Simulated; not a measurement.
# W, PBE: a self-consistent calculation at fixed positions

Program: an electronic-structure code (development build), plane waves with its own PAW datasets. The system is an isolated atom, molecule or cluster in a periodic box.

## Input

Lengths are in Å, energies in eV and positions fractional. Keys for the starting density, mixing and convergence are left out.

```yaml
crystal:
  lattice:
    - [7.032813, 0.0, 0.0]
    - [0.0, 9.076063, 0.0]
    - [0.0, 0.0, 5.318234]
  atoms:
    - { symbol: W, position: [0.340723, 0.425312, 0.298372] }
kpoints:
  mp_grid: { grid: [1, 1, 1], shift: [0.0, 0.0, 0.0] }
magnetization:
  spin_polarized: false
scf:
  occupations: { method: fermi_dirac }
  lower_state_search: "off"
hamiltonian:
  pseudopotentials: { kind: paw }
  xc: pbe
basis:
  ecutwfc: 420
```

## Result

- Free energy: -10374.6318 eV per cell, -10374.6318 eV per atom (its zero depends on the PAW datasets)
- Energy extrapolated to zero smearing: -10374.3205 eV per cell
- Valence electrons: 14
- k-points at the start of the run: 1
- Spin: not polarised

Electrons near each atom are the smooth valence density's integral over a sphere (radii in Å: W 1.40). The spheres may overlap, only waves up to 11 Å⁻¹ are summed, and the values aren't ionic charges.

| Atom | Electrons |
|---|---|
| W 1 | 11.72 |

Long-wave Fourier components of the smooth valence density, as its integral over the cell times exp(-iG·r), in electrons:

| h k l | d, Å | Re | Im |
|---|---|---|---|
| 0 1 0 | 9.076 | -11.4 | -5.79 |
| 1 0 0 | 7.033 | -6.53 | -10.2 |
| 1 1 0 | 5.559 | 1.12 | 11.1 |
| 1 -1 0 | 5.559 | 9.64 | 5.67 |
| 0 0 1 | 5.318 | -3.25 | -10.4 |
| 0 1 1 | 4.588 | -1.66 | 9.95 |
| 0 1 -1 | 4.588 | 7.05 | -7.22 |
| 0 2 0 | 4.538 | 6.01 | 8.20 |
| 1 0 1 | 4.242 | -6.17 | 7.37 |
| 1 0 -1 | 4.242 | 9.28 | -2.53 |
| 1 1 1 | 3.843 | 8.26 | -3.54 |
| 1 1 -1 | 3.843 | -8.80 | -1.81 |
| 1 -1 1 | 3.843 | 2.03 | -8.76 |
| 1 -1 -1 | 3.843 | -6.67 | 6.03 |

This state isn't known to be the ground state.
